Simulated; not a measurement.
# La4Bi4, PBE with spin-orbit coupling: a self-consistent calculation at fixed positions

Program: an electronic-structure code (development build), plane waves with its own PAW datasets. The cell is a known structure type with other elements put in, at an estimated volume, with no exact symmetry. It was generated, and needn't be a real material.

## Input

Lengths are in Å, energies in eV and positions fractional. Keys for the starting density, mixing and convergence are left out.

```yaml
crystal:
  lattice:
    - [-3.29160781, 0.03939091, 3.23062951]
    - [3.28315936, -6.51384565, 3.14340023]
    - [3.56079264, 6.87025976, 3.57859517]
  atoms:
    - { symbol: La, position: [0.035412, 0.982755, 0.971062] }
    - { symbol: La, position: [0.961795, 0.494022, 0.513109] }
    - { symbol: La, position: [0.492934, 0.011494, 0.497022] }
    - { symbol: La, position: [0.537888, 0.49499, 0.991958] }
    - { symbol: Bi, position: [0.004635, 0.219537, 0.742701] }
    - { symbol: Bi, position: [0.017933, 0.719041, 0.243317] }
    - { symbol: Bi, position: [0.516067, 0.213944, 0.248074] }
    - { symbol: Bi, position: [0.55583, 0.735364, 0.74014] }
kpoints:
  mp_grid: { grid: [4, 3, 3], shift: [0.5, 0.0, 0.5] }
magnetization:
  noncollinear: true
  spin_orbit: true
scf:
  occupations: { method: cold, width: 0.1441 }
hamiltonian:
  pseudopotentials: { kind: paw_fr }
  xc: pbe
basis:
  ecutwfc: 420
```

## Result

- Free energy: -74782.8621 eV per cell, -9347.8578 eV per atom (its zero depends on the PAW datasets)
- Energy extrapolated to zero smearing: -74782.8614 eV per cell
- Valence electrons: 104
- k-points at the start of the run: 18
- Spin: spinor wavefunctions, with every site's spin moment under 0.01 μB

Electrons near each atom are the smooth valence density's integral over a sphere (radii in Å: La 1.40, Bi 1.40). The spheres may overlap, only waves up to 11 Å⁻¹ are summed, and the values aren't ionic charges.

| Atom | Electrons |
|---|---|
| La 1 | 8.17 |
| La 2 | 8.18 |
| La 3 | 8.19 |
| La 4 | 8.14 |
| Bi 5 | 13.11 |
| Bi 6 | 13.03 |
| Bi 7 | 13.05 |
| Bi 8 | 13.13 |

Long-wave Fourier components of the smooth valence density, as its integral over the cell times exp(-iG·r), in electrons:

| h k l | d, Å | Re | Im |
|---|---|---|---|
| 0 0 1 | 8.071 | -0.88 | 2.67 |
| 0 1 0 | 7.517 | 1.68 | -0.02 |
| 0 1 -1 | 6.677 | -0.07 | 0.65 |
| 0 1 1 | 4.785 | -0.45 | 2.42 |
| 1 0 0 | 4.611 | 0.51 | 4.86 |
| 0 1 -2 | 4.157 | -2.44 | -3.27 |
| 0 0 2 | 4.036 | -18.2 | -1.39 |
| 1 0 -1 | 4.013 | 3.90 | -3.29 |
| 1 0 1 | 3.994 | -2.75 | 0.73 |
| 1 -1 0 | 3.975 | -0.14 | -5.57 |
| 0 2 -1 | 3.925 | 3.33 | 1.27 |
| 1 1 0 | 3.887 | -3.02 | -2.92 |
| 1 -1 1 | 3.826 | -16.1 | 10.6 |
| 1 1 -1 | 3.763 | -17.6 | -0.87 |

This state isn't known to be the ground state.
